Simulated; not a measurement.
# Pt4Se4P, a composed functional: a self-consistent calculation at fixed positions

Program: an electronic-structure code (development build), plane waves with its own PAW datasets. The cell is a crystal's, with a point defect. It was generated, and needn't be a real material.

## Input

Lengths are in Å, energies in eV and positions fractional. Keys for the starting density, mixing and convergence are left out.

```yaml
crystal:
  lattice:
    - [-2.757235, 5.683332, 2.803945]
    - [2.897994, -2.861043, 5.787404]
    - [2.758945, 2.818416, 0.048211]
  atoms:
    - { symbol: Pt, position: [0.978588, 0.009888, 0.960686] }
    - { symbol: Pt, position: [0.995617, 0.503384, 0.470051] }
    - { symbol: Pt, position: [0.503891, 0.779638, 0.720266] }
    - { symbol: Pt, position: [0.51905, 0.287097, 0.219389] }
    - { symbol: Se, position: [0.137047, 0.181789, 0.513533] }
    - { symbol: Se, position: [0.129769, 0.704131, 0.917146] }
    - { symbol: Se, position: [0.616176, 0.942516, 0.180657] }
    - { symbol: Se, position: [0.642605, 0.457721, 0.708649] }
    - { symbol: P, position: [0.128472, 0.862764, 0.411306] }
kpoints:
  mp_grid: { grid: [3, 3, 5], shift: [0.5, 0.5, 0.5] }
magnetization:
  spin_polarized: false
scf:
  occupations: { method: fermi_dirac }
  lower_state_search: "off"
hamiltonian:
  pseudopotentials: { kind: paw }
  xc: { exchange: { pbe: 0.85, b88: 0.15 }, correlation: pbe }
total_charge: 1
basis:
  ecutwfc: 420
```

## Result

- Free energy: -72763.1514 eV per cell, -8084.7946 eV per atom (its zero depends on the PAW datasets)
- Energy extrapolated to zero smearing: -72763.0623 eV per cell
- Valence electrons: 140
- k-points at the start of the run: 23
- Spin: not polarised

Electrons near each atom are the smooth valence density's integral over a sphere (radii in Å: Pt 1.40, Se 1.40, P 1.39). The spheres may overlap, only waves up to 11 Å⁻¹ are summed, and the values aren't ionic charges.

| Atom | Electrons |
|---|---|
| Pt 1 | 17.59 |
| Pt 2 | 17.12 |
| Pt 3 | 17.12 |
| Pt 4 | 17.07 |
| Se 5 | 15.87 |
| Se 6 | 15.56 |
| Se 7 | 15.44 |
| Se 8 | 15.48 |
| P 9 | 5.01 |

Long-wave Fourier components of the smooth valence density, as its integral over the cell times exp(-iG·r), in electrons:

| h k l | d, Å | Re | Im |
|---|---|---|---|
| 0 1 0 | 6.967 | 3.37 | 4.58 |
| 1 0 0 | 6.461 | 2.17 | 1.51 |
| 1 -1 0 | 5.215 | -1.27 | -4.16 |
| 1 1 0 | 4.371 | 4.29 | -3.09 |
| 1 0 1 | 3.804 | -1.16 | 11.1 |
| 0 0 1 | 3.738 | -1.76 | 7.26 |
| 0 2 0 | 3.483 | 3.09 | 8.57 |
| 1 -1 1 | 3.395 | -2.81 | 6.67 |
| 0 1 1 | 3.384 | 1.12 | 3.30 |
| 1 -2 0 | 3.319 | 40.2 | 56.0 |
| 1 1 1 | 3.285 | 53.2 | 45.9 |
| 2 0 0 | 3.231 | 41.7 | -46.2 |
| 0 1 -1 | 3.211 | 39.3 | 27.6 |
| 2 -1 0 | 3.149 | 0.80 | -1.58 |

This state isn't known to be the ground state.
